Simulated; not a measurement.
# Pb2F2Cl2, a composed functional: a self-consistent calculation at fixed positions

Program: an electronic-structure code (development build), plane waves with its own PAW datasets. The cell is strained, with displaced atoms. It was generated, and needn't be a real material.

## Input

Lengths are in Å, energies in eV and positions fractional. Keys for the starting density, mixing and convergence are left out.

```yaml
crystal:
  lattice:
    - [4.168001, -0.009766, 0.033302]
    - [-0.009766, 4.173555, 0.004048]
    - [0.058608, 0.007124, 7.306497]
  atoms:
    - { symbol: Pb, position: [0.210221, 0.281185, 0.171353] }
    - { symbol: Pb, position: [0.728312, 0.727537, 0.808059] }
    - { symbol: F, position: [0.736098, 0.258383, 0.999935] }
    - { symbol: F, position: [0.312527, 0.725117, 0.024943] }
    - { symbol: Cl, position: [0.219129, 0.271348, 0.628801] }
    - { symbol: Cl, position: [0.743243, 0.747079, 0.377626] }
kpoints:
  mp_grid: { grid: [3, 3, 2], shift: [0, 0, 0] }
magnetization:
  spin_polarized: false
scf:
  occupations: { method: fermi_dirac }
hamiltonian:
  pseudopotentials: { kind: paw }
  xc:
    exchange: pbe
    correlation: pbe
    exx: { coeff: 0.46, omega: 0.201 }
basis:
  ecutwfc: 420
```

## Result

The hybrid ran on the mesh above. Its free energy and density were then corrected to a 4×4×3 mesh, by adding the change that a PBE run showed between the two meshes.

- Free energy: -27608.0724 eV per cell, -4601.3454 eV per atom (its zero depends on the PAW datasets)
- Valence electrons: 56
- k-points at the start of the run: 10
- Spin: not polarised

Electrons near each atom are the smooth valence density's integral over a sphere (radii in Å: Pb 1.40, F 0.96, Cl 1.28). The spheres may overlap, only waves up to 11 Å⁻¹ are summed, and the values aren't ionic charges.

| Atom | Electrons |
|---|---|
| Pb 1 | 11.77 |
| Pb 2 | 11.69 |
| F 3 | 6.78 |
| F 4 | 6.80 |
| Cl 5 | 6.20 |
| Cl 6 | 6.22 |

Long-wave Fourier components of the smooth valence density, as its integral over the cell times exp(-iG·r), in electrons:

| h k l | d, Å | Re | Im |
|---|---|---|---|
| 0 0 1 | 7.306 | 14.5 | -0.28 |
| 0 1 0 | 4.173 | -5.24 | 0.06 |
| 1 0 0 | 4.168 | -1.10 | 0.77 |
| 0 0 2 | 3.653 | 0.19 | -3.30 |
| 1 0 1 | 3.645 | -12.8 | -2.49 |
| 0 1 1 | 3.627 | -10.4 | -1.21 |
| 0 1 -1 | 3.621 | 6.39 | -1.39 |
| 1 0 -1 | 3.595 | 7.44 | 1.24 |
| 1 -1 0 | 2.956 | 10.6 | 6.40 |
| 1 1 0 | 2.942 | -10.4 | -3.90 |
| 1 0 2 | 2.769 | -20.5 | -2.62 |
| 0 1 2 | 2.752 | -14.3 | -0.30 |
| 1 -1 1 | 2.750 | -6.17 | 4.25 |
| 0 1 -2 | 2.746 | 14.9 | -2.43 |

This state isn't known to be the ground state.
